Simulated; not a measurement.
# N6Th3Li6, PBE: a self-consistent calculation at fixed positions

Program: an electronic-structure code (development build), plane waves with its own PAW datasets. The cell matches entry 1527914 of the Crystallography Open Database, at 1.004 times its volume per atom.

## Input

Lengths are in Å, energies in eV and positions fractional. Keys for the starting density, mixing and convergence are left out.

```yaml
crystal:
  lattice:
    - [3.202731, 5.547293, 0.0]
    - [-3.202731, 5.547293, 0.0]
    - [0.0, 0.0, 5.55347]
  atoms:
    - { symbol: "N", position: [0.34, 0.67, 0.27] }
    - { symbol: "N", position: [0.99, 0.34, 0.27] }
    - { symbol: "N", position: [0.67, 0.99, 0.27] }
    - { symbol: "N", position: [0.66, 0.33, 0.73] }
    - { symbol: "N", position: [0.01, 0.66, 0.73] }
    - { symbol: "N", position: [0.33, 0.01, 0.73] }
    - { symbol: Th, position: [0.0, 0.0, 0.0] }
    - { symbol: Th, position: [0.3333, 0.3334, 0.02] }
    - { symbol: Th, position: [0.6667, 0.6666, 0.98] }
    - { symbol: Li, position: [0.35, 0.68, 0.63] }
    - { symbol: Li, position: [0.97, 0.35, 0.63] }
    - { symbol: Li, position: [0.68, 0.97, 0.63] }
    - { symbol: Li, position: [0.65, 0.32, 0.37] }
    - { symbol: Li, position: [0.03, 0.65, 0.37] }
    - { symbol: Li, position: [0.32, 0.03, 0.37] }
kpoints:
  mp_grid: { grid: [3, 3, 3], shift: [0.0, 0.0, 0.0] }
magnetization:
  spin_polarized: false
scf:
  occupations: { method: methfessel_paxton, width: 0.0542 }
  lower_state_search: "off"
hamiltonian:
  pseudopotentials: { kind: paw }
  xc: pbe
basis:
  ecutwfc: 420
```

## Result

- Free energy: -43245.4413 eV per cell, -2883.0294 eV per atom (its zero depends on the PAW datasets)
- Energy extrapolated to zero smearing: -43245.4413 eV per cell
- Valence electrons: 84
- k-points at the start of the run: 14
- Spin: not polarised

Electrons near each atom are the smooth valence density's integral over a sphere (radii in Å: N 1.02, Th 1.40, Li 1.40). The spheres may overlap, only waves up to 11 Å⁻¹ are summed, and the values aren't ionic charges.

| Atom | Electrons |
|---|---|
| N 1 | 4.74 |
| N 2 | 4.74 |
| N 3 | 4.74 |
| N 4 | 4.74 |
| N 5 | 4.74 |
| N 6 | 4.74 |
| Th 7 | 8.58 |
| Th 8 | 8.60 |
| Th 9 | 8.60 |
| Li 10 | 3.38 |
| Li 11 | 3.38 |
| Li 12 | 3.38 |
| Li 13 | 3.38 |
| Li 14 | 3.38 |
| Li 15 | 3.38 |

Long-wave Fourier components of the smooth valence density, as its integral over the cell times exp(-iG·r), in electrons:

| h k l | d, Å | Re | Im |
|---|---|---|---|
| 0 0 1 | 5.553 | 11.0 | 0.00 |
| 1 1 0 | 5.547 | -0.34 | 0.00 |
| 0 1 0 | 5.547 | -0.35 | 0.00 |
| 1 0 0 | 5.547 | -0.34 | 0.00 |
| 1 1 1 | 3.925 | 1.55 | 0.00 |
| 1 1 -1 | 3.925 | -1.24 | 0.00 |
| 0 1 1 | 3.925 | -1.25 | 0.00 |
| 0 1 -1 | 3.925 | 1.54 | 0.00 |
| 1 0 1 | 3.925 | -1.24 | 0.00 |
| 1 0 -1 | 3.925 | 1.55 | 0.00 |
| 1 2 0 | 3.203 | -3.81 | 0.00 |
| 2 1 0 | 3.203 | -3.81 | 0.00 |
| 1 -1 0 | 3.203 | -3.81 | 0.00 |
| 0 0 2 | 2.777 | -9.87 | 0.00 |

This state isn't known to be the ground state.
